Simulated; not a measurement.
# CdBiC2O6, PBE: a self-consistent calculation at fixed positions

Program: an electronic-structure code (development build), plane waves with its own PAW datasets. The cell is a known structure type with other elements put in, at an estimated volume. It was generated, and needn't be a real material.

## Input

Lengths are in Å, energies in eV and positions fractional. Keys for the starting density, mixing and convergence are left out.

```yaml
crystal:
  lattice:
    - [2.522751, 4.369529, 0.0]
    - [-2.522751, 4.369529, 0.0]
    - [0.0, -2.913019, 5.506715]
  atoms:
    - { symbol: Cd, position: [0.0, 0.0, 0.0] }
    - { symbol: Bi, position: [0.5, 0.5, 0.5] }
    - { symbol: C, position: [0.2435, 0.2435, 0.7305] }
    - { symbol: C, position: [0.7565, 0.7565, 0.2695] }
    - { symbol: O, position: [0.7618, 0.7662, 0.8367] }
    - { symbol: O, position: [0.3087, 0.7618, 0.8367] }
    - { symbol: O, position: [0.7662, 0.3087, 0.8367] }
    - { symbol: O, position: [0.2382, 0.2338, 0.1633] }
    - { symbol: O, position: [0.6913, 0.2382, 0.1633] }
    - { symbol: O, position: [0.2338, 0.6913, 0.1633] }
kpoints:
  mp_grid: { grid: [4, 4, 3], shift: [0.0, 0.0, 0.0] }
magnetization:
  spin_polarized: false
scf:
  occupations: { method: fermi_dirac }
  lower_state_search: "off"
hamiltonian:
  pseudopotentials: { kind: paw }
  xc: pbe
basis:
  ecutwfc: 420
```

## Result

- Free energy: -24522.1785 eV per cell, -2452.2178 eV per atom (its zero depends on the PAW datasets)
- Energy extrapolated to zero smearing: -24522.0690 eV per cell
- Valence electrons: 79
- k-points at the start of the run: 26
- Spin: not polarised

Electrons near each atom are the smooth valence density's integral over a sphere (radii in Å: Cd 1.40, Bi 1.40, C 1.06, O 0.95). The spheres may overlap, only waves up to 11 Å⁻¹ are summed, and the values aren't ionic charges.

| Atom | Electrons |
|---|---|
| Cd 1 | 21.26 |
| Bi 2 | 12.69 |
| C 3 | 2.79 |
| C 4 | 2.79 |
| O 5 | 5.58 |
| O 6 | 5.58 |
| O 7 | 5.58 |
| O 8 | 5.58 |
| O 9 | 5.58 |
| O 10 | 5.58 |

Long-wave Fourier components of the smooth valence density, as its integral over the cell times exp(-iG·r), in electrons:

| h k l | d, Å | Re | Im |
|---|---|---|---|
| 0 0 1 | 5.507 | 21.9 | 0.00 |
| 0 1 0 | 4.224 | 3.81 | 0.00 |
| 1 0 0 | 4.224 | 3.81 | 0.00 |
| 1 1 -1 | 4.224 | 3.81 | 0.00 |
| 0 1 -1 | 3.862 | 27.8 | 0.00 |
| 1 0 -1 | 3.862 | 27.8 | 0.00 |
| 1 1 0 | 3.862 | 27.8 | 0.00 |
| 0 1 1 | 3.002 | 16.1 | 0.00 |
| 1 0 1 | 3.002 | 16.1 | 0.00 |
| 1 1 -2 | 3.002 | 16.1 | 0.00 |
| 0 0 2 | 2.753 | 4.42 | 0.00 |
| 0 1 -2 | 2.635 | 14.1 | 0.00 |
| 1 0 -2 | 2.635 | 14.1 | 0.00 |
| 1 1 1 | 2.635 | 14.1 | 0.00 |

This state isn't known to be the ground state.
